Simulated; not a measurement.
# O4Ca2Co2Cl2H, PBE: a self-consistent calculation at fixed positions

Program: an electronic-structure code (development build), plane waves with its own PAW datasets. The cell is a crystal's, with a point defect. It was generated, and needn't be a real material.

## Input

Lengths are in Å, energies in eV and positions fractional. Keys for the starting density, mixing and convergence are left out.

```yaml
crystal:
  lattice:
    - [0.000567, 3.820311, -0.000864]
    - [4.99961, -1.909415, 0.00553]
    - [2.029734, 0.002214, -8.464692]
  atoms:
    - { symbol: O, position: [0.710753, 0.363022, 0.94214] }
    - { symbol: O, position: [0.342537, 0.665749, 0.062613] }
    - { symbol: Ca, position: [0.611557, 0.210277, 0.700861] }
    - { symbol: Ca, position: [0.36149, 0.762069, 0.324085] }
    - { symbol: Co, position: [0.133596, 0.271214, 0.002944] }
    - { symbol: Co, position: [0.869166, 0.722664, 0.009706] }
    - { symbol: Cl, position: [0.318229, 0.64113, 0.644343] }
    - { symbol: Cl, position: [0.6532, 0.341135, 0.38073] }
    - { symbol: O, position: [0.040547, 0.02656, 0.834656] }
    - { symbol: O, position: [0.008182, 0.973173, 0.161449] }
    - { symbol: H, position: [0.093465, 0.130909, 0.478184] }
kpoints:
  mp_grid: { grid: [5, 4, 2], shift: [0.0, 0.0, 0.5] }
magnetization:
  spin_polarized: false
scf:
  occupations: { method: fermi_dirac }
  lower_state_search: "off"
hamiltonian:
  pseudopotentials: { kind: paw }
  xc: pbe
basis:
  ecutwfc: 420
```

## Result

- Free energy: -18334.2034 eV per cell, -1666.7458 eV per atom (its zero depends on the PAW datasets)
- Energy extrapolated to zero smearing: -18334.0269 eV per cell
- Valence electrons: 93
- k-points at the start of the run: 20
- Spin: not polarised

Electrons near each atom are the smooth valence density's integral over a sphere (radii in Å: O 0.95, Ca 1.40, Co 1.39, Cl 1.28, H 0.66). The spheres may overlap, only waves up to 11 Å⁻¹ are summed, and the values aren't ionic charges.

| Atom | Electrons |
|---|---|
| O 1 | 5.59 |
| O 2 | 5.57 |
| Ca 3 | 8.54 |
| Ca 4 | 8.44 |
| Co 5 | 17.07 |
| Co 6 | 17.05 |
| Cl 7 | 6.26 |
| Cl 8 | 6.23 |
| O 9 | 5.60 |
| O 10 | 5.64 |
| H 11 | 0.52 |

Long-wave Fourier components of the smooth valence density, as its integral over the cell times exp(-iG·r), in electrons:

| h k l | d, Å | Re | Im |
|---|---|---|---|
| 0 0 1 | 8.467 | 32.8 | -0.20 |
| 0 1 0 | 4.863 | -3.32 | -0.26 |
| 0 1 1 | 4.716 | 10.7 | 1.14 |
| 0 0 2 | 4.233 | 20.9 | -0.81 |
| 0 1 -1 | 3.849 | -13.6 | 0.02 |
| 0 1 2 | 3.639 | -6.90 | -0.45 |
| 1 0 0 | 3.556 | 11.2 | -2.58 |
| 1 -1 0 | 3.556 | 8.32 | -1.46 |
| 1 0 1 | 3.383 | 19.6 | -0.06 |
| 1 -1 -1 | 3.382 | 18.8 | 0.32 |
| 1 -1 1 | 3.184 | 24.7 | -2.46 |
| 1 0 -1 | 3.183 | 28.4 | 1.75 |
| 0 1 -2 | 2.879 | -17.1 | 0.06 |
| 1 0 2 | 2.845 | 11.9 | -0.14 |

This state isn't known to be the ground state.
